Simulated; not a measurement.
# Na2N4P2, HSE06: a self-consistent calculation at fixed positions

Program: an electronic-structure code (development build), plane waves with its own PAW datasets. The cell is strained, with displaced atoms. It was generated, and needn't be a real material.

## Input

Lengths are in Å, energies in eV and positions fractional. Keys for the starting density, mixing and convergence are left out.

```yaml
crystal:
  lattice:
    - [-2.571335, 2.503638, 3.692801]
    - [2.448052, -2.511599, 3.610606]
    - [2.617388, 2.557653, -3.698476]
  atoms:
    - { symbol: Na, position: [0.473265, 0.479609, 0.967477] }
    - { symbol: Na, position: [0.279702, 0.767977, 0.520107] }
    - { symbol: "N", position: [0.362043, 0.279898, 0.378903] }
    - { symbol: "N", position: [0.761982, 0.135884, 0.129892] }
    - { symbol: "N", position: [0.881918, 0.001748, 0.641341] }
    - { symbol: "N", position: [0.952178, 0.614703, 0.837769] }
    - { symbol: P, position: [0.016766, 0.006481, 0.99591] }
    - { symbol: P, position: [0.719915, 0.24709, 0.491819] }
kpoints:
  mp_grid: { grid: [3, 3, 3], shift: [0, 0, 0] }
magnetization:
  spin_polarized: false
scf:
  occupations: { method: fermi_dirac }
hamiltonian:
  pseudopotentials: { kind: paw }
  xc: hse06
basis:
  ecutwfc: 420
```

## Result

The hybrid ran on the mesh above. Its free energy and density were then corrected to a 4×5×5 mesh, by adding the change that a PBE run showed between the two meshes.

- Free energy: -6024.6558 eV per cell, -753.0820 eV per atom (its zero depends on the PAW datasets)
- Valence electrons: 48
- k-points at the start of the run: 14
- Spin: not polarised

Electrons near each atom are the smooth valence density's integral over a sphere (radii in Å: Na 1.40, N 1.02, P 1.39). The spheres may overlap, only waves up to 11 Å⁻¹ are summed, and the values aren't ionic charges.

| Atom | Electrons |
|---|---|
| Na 1 | 8.36 |
| Na 2 | 8.42 |
| N 3 | 5.34 |
| N 4 | 5.09 |
| N 5 | 5.29 |
| N 6 | 5.36 |
| P 7 | 7.46 |
| P 8 | 6.97 |

Long-wave Fourier components of the smooth valence density, as the integral over the cell of the density times exp(-iG·r), in electrons:

| h k l | d, Å | Re | Im |
|---|---|---|---|
| 1 0 -1 | 4.228 | 0.75 | 1.34 |
| 0 1 -1 | 4.162 | 1.10 | -1.26 |
| 1 0 0 | 4.156 | -1.80 | -1.05 |
| 0 1 0 | 4.095 | -0.93 | -0.80 |
| 1 1 -1 | 3.650 | -0.15 | 1.25 |
| 0 0 1 | 3.612 | -0.62 | 3.18 |
| 1 -1 0 | 3.547 | 1.50 | 0.51 |
| 1 1 -2 | 2.601 | 14.7 | 7.22 |
| 2 0 -1 | 2.573 | 15.0 | -8.55 |
| 1 1 0 | 2.535 | 13.5 | 7.49 |
| 1 -1 -1 | 2.531 | 7.51 | -0.82 |
| 1 -1 1 | 2.530 | 9.37 | 0.41 |
| 0 2 -1 | 2.515 | 13.0 | -9.69 |
| 2 1 -2 | 2.223 | -9.76 | -7.74 |

This state isn't known to be the ground state.
